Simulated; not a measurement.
# Rh2Sb2Re, a composed functional: a self-consistent calculation at fixed positions

Program: an electronic-structure code (development build), plane waves with its own PAW datasets. The cell is a known structure type with other elements put in, at an estimated volume. It was generated, and needn't be a real material.

## Input

Lengths are in Å, energies in eV and positions fractional. Keys for the starting density, mixing and convergence are left out.

```yaml
crystal:
  lattice:
    - [0.0, 4.200444, 0.0]
    - [4.200444, 0.0, 0.0]
    - [2.100222, 2.100222, -5.186326]
  atoms:
    - { symbol: Rh, position: [0.75, 0.25, 0.5] }
    - { symbol: Rh, position: [0.25, 0.75, 0.5] }
    - { symbol: Sb, position: [0.375, 0.375, 0.25] }
    - { symbol: Sb, position: [0.625, 0.625, 0.75] }
    - { symbol: Re, position: [0.0, 0.0, 0.0] }
kpoints:
  mp_grid: { grid: [3, 3, 2], shift: [0, 0, 0] }
magnetization:
  spin_polarized: false
scf:
  occupations: { method: gaussian, width: 0.011 }
hamiltonian:
  pseudopotentials: { kind: paw }
  xc: { exchange: pbesol, correlation: pbesol, exx: { coeff: 0.206 } }
basis:
  ecutwfc: 420
```

## Result

The hybrid ran on the mesh above. Its free energy and density were then corrected to a 5×5×4 mesh, by adding the change that a PBEsol run showed between the two meshes.

- Free energy: -36328.6672 eV per cell, -7265.7334 eV per atom (its zero depends on the PAW datasets)
- Valence electrons: 79
- k-points at the start of the run: 8
- Spin: not polarised

Electrons near each atom are the smooth valence density's integral over a sphere (radii in Å: Rh 1.40, Sb 1.40, Re 1.40). The spheres may overlap, only waves up to 11 Å⁻¹ are summed, and the values aren't ionic charges.

| Atom | Electrons |
|---|---|
| Rh 1 | 16.72 |
| Rh 2 | 16.72 |
| Sb 3 | 13.57 |
| Sb 4 | 13.57 |
| Re 5 | 13.10 |

Long-wave Fourier components of the smooth valence density, as its integral over the cell times exp(-iG·r), in electrons:

| h k l | d, Å | Re | Im |
|---|---|---|---|
| 0 0 1 | 5.186 | -16.9 | 0.00 |
| 0 1 0 | 3.893 | -4.71 | 0.00 |
| 0 1 1 | 3.893 | -4.71 | 0.00 |
| 1 0 0 | 3.893 | -4.71 | 0.00 |
| 1 0 1 | 3.893 | -4.71 | 0.00 |
| 1 1 1 | 2.970 | 4.19 | 0.00 |
| 1 -1 0 | 2.970 | 4.19 | 0.00 |
| 0 1 2 | 2.670 | 18.4 | 0.00 |
| 0 1 -1 | 2.670 | 18.4 | 0.00 |
| 1 0 2 | 2.670 | 18.4 | 0.00 |
| 1 0 -1 | 2.670 | 18.4 | 0.00 |
| 0 0 2 | 2.593 | 10.1 | 0.00 |
| 1 1 0 | 2.577 | 25.4 | 0.00 |
| 1 1 2 | 2.577 | 25.4 | 0.00 |

This state isn't known to be the ground state.
